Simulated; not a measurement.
# Rb2Ho2Cd2Te6, PBE: a self-consistent calculation at fixed positions

Program: an electronic-structure code (development build), plane waves with its own PAW datasets. The cell is a known structure type with other elements put in, then strained and with its atoms displaced. It was generated, and needn't be a real material.

## Input

Lengths are in Å, energies in eV and positions fractional. Keys for the starting density, mixing and convergence are left out.

```yaml
crystal:
  lattice:
    - [4.429649, 0.173934, -0.067734]
    - [1.888127, -8.06446, -0.125737]
    - [0.177591, -0.128243, -11.436682]
  atoms:
    - { symbol: Rb, position: [0.222008, 0.524009, 0.755321] }
    - { symbol: Rb, position: [0.740639, 0.485014, 0.250795] }
    - { symbol: Ho, position: [0.515778, 0.010061, 0.499392] }
    - { symbol: Ho, position: [0.485969, 0.005737, 0.002575] }
    - { symbol: Cd, position: [0.046633, 0.921449, 0.242026] }
    - { symbol: Cd, position: [0.955606, 0.087974, 0.75006] }
    - { symbol: Te, position: [0.159255, 0.765488, 0.454805] }
    - { symbol: Te, position: [0.913452, 0.24878, 0.961451] }
    - { symbol: Te, position: [0.846913, 0.247808, 0.545757] }
    - { symbol: Te, position: [0.108932, 0.752531, 0.054798] }
    - { symbol: Te, position: [0.45027, 0.14588, 0.259635] }
    - { symbol: Te, position: [0.562039, 0.878805, 0.740481] }
kpoints:
  mp_grid: { grid: [4, 3, 2], shift: [0.5, 0.5, 0.0] }
magnetization:
  spin_polarized: false
scf:
  occupations: { method: fermi_dirac }
  lower_state_search: "off"
hamiltonian:
  pseudopotentials: { kind: paw }
  xc: pbe
basis:
  ecutwfc: 420
```

## Result

- Free energy: -87568.1391 eV per cell, -7297.3449 eV per atom (its zero depends on the PAW datasets)
- Energy extrapolated to zero smearing: -87567.4227 eV per cell
- Valence electrons: 196
- k-points at the start of the run: 12
- Spin: not polarised

Electrons near each atom are the smooth valence density's integral over a sphere (radii in Å: Rb 1.40, Ho 1.40, Cd 1.40, Te 1.40). The spheres may overlap, only waves up to 11 Å⁻¹ are summed, and the values aren't ionic charges.

| Atom | Electrons |
|---|---|
| Rb 1 | 7.45 |
| Rb 2 | 7.46 |
| Ho 3 | 19.05 |
| Ho 4 | 18.93 |
| Cd 5 | 18.87 |
| Cd 6 | 18.86 |
| Te 7 | 14.20 |
| Te 8 | 14.21 |
| Te 9 | 14.25 |
| Te 10 | 14.25 |
| Te 11 | 14.23 |
| Te 12 | 14.25 |

Long-wave Fourier components of the smooth valence density, as its integral over the cell times exp(-iG·r), in electrons:

| h k l | d, Å | Re | Im |
|---|---|---|---|
| 0 0 1 | 11.430 | -0.75 | -1.85 |
| 0 1 0 | 8.131 | 77.3 | -4.04 |
| 0 1 1 | 6.703 | 9.83 | 1.12 |
| 0 1 -1 | 6.551 | -13.2 | 0.27 |
| 0 0 2 | 5.715 | 5.83 | -4.04 |
| 0 1 2 | 4.730 | 5.48 | -3.30 |
| 0 1 -2 | 4.623 | -1.12 | 0.75 |
| 1 0 0 | 4.352 | 9.52 | -0.74 |
| 1 1 0 | 4.179 | 13.1 | 0.84 |
| 1 0 1 | 4.101 | -7.39 | -2.84 |
| 0 2 0 | 4.065 | 9.33 | -2.21 |
| 1 0 -1 | 4.033 | 23.2 | -5.84 |
| 1 1 1 | 3.973 | 11.5 | -6.69 |
| 1 1 -1 | 3.880 | -19.9 | 0.12 |

This state isn't known to be the ground state.
